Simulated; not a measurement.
# KNbO3, a composed functional: a self-consistent calculation at fixed positions

Program: an electronic-structure code (development build), plane waves with its own PAW datasets. The cell is strained, with displaced atoms. It was generated, and needn't be a real material.

## Input

Lengths are in Å, energies in eV and positions fractional. Keys for the starting density, mixing and convergence are left out.

```yaml
crystal:
  lattice:
    - [4.081164, 0.042573, 0.076092]
    - [0.041967, 4.048859, -0.009222]
    - [0.068392, -0.009363, 4.086909]
  atoms:
    - { symbol: K, position: [0.937853, 0.992191, 0.921438], spin: 0.0 }
    - { symbol: Nb, position: [0.390868, 0.474713, 0.368249], spin: 1.0 }
    - { symbol: O, position: [0.372619, 0.985945, 0.373011], spin: 0.0 }
    - { symbol: O, position: [0.338331, 0.497028, 0.893326], spin: 0.0 }
    - { symbol: O, position: [0.903232, 0.538393, 0.374846], spin: 0.0 }
kpoints:
  mp_grid: { grid: [3, 3, 3], shift: [0, 0, 0] }
magnetization:
  spin_polarized: true
scf:
  occupations: { method: fermi_dirac }
hamiltonian:
  pseudopotentials: { kind: paw }
  xc:
    exchange: pbe
    correlation: pbe
    exx: { coeff: 0.204, omega: 0.263 }
basis:
  ecutwfc: 420
```

## Result

The hybrid ran on the mesh above. Its free energy and density were then corrected to a 5×5×5 mesh, by adding the change that a PBE run showed between the two meshes.

- Free energy: -7798.6720 eV per cell, -1559.7344 eV per atom (its zero depends on the PAW datasets)
- Valence electrons: 40
- k-points at the start of the run: 14
- Spin: collinear, with every site's spin moment under 0.01 μB

Electrons near each atom are the smooth valence density's integral over a sphere (radii in Å: K 1.40, Nb 1.40, O 0.95). The spheres may overlap, only waves up to 11 Å⁻¹ are summed, and the values aren't ionic charges.

| Atom | Electrons |
|---|---|
| K 1 | 7.95 |
| Nb 2 | 11.58 |
| O 3 | 5.75 |
| O 4 | 5.74 |
| O 5 | 5.73 |

Long-wave Fourier components of the smooth valence density, as the integral over the cell of the density times exp(-iG·r), in electrons:

| h k l | d, Å | Re | Im |
|---|---|---|---|
| 0 0 1 | 4.085 | -3.39 | -7.47 |
| 1 0 0 | 4.079 | -2.77 | -8.19 |
| 0 1 0 | 4.048 | -7.12 | 0.58 |
| 1 0 1 | 2.939 | 3.08 | 5.81 |
| 1 1 0 | 2.904 | 3.91 | 5.58 |
| 0 1 -1 | 2.883 | 4.72 | -4.20 |
| 0 1 1 | 2.868 | 5.12 | 3.78 |
| 1 -1 0 | 2.844 | 6.04 | 2.23 |
| 1 0 -1 | 2.836 | 6.81 | -2.08 |
| 1 1 1 | 2.391 | 3.48 | 9.16 |
| 1 -1 1 | 2.365 | 1.20 | 9.25 |
| 1 1 -1 | 2.343 | 9.48 | -0.15 |
| 1 -1 -1 | 2.303 | 9.84 | 1.93 |
| 0 0 2 | 2.042 | 2.00 | 15.7 |

This state isn't known to be the ground state.
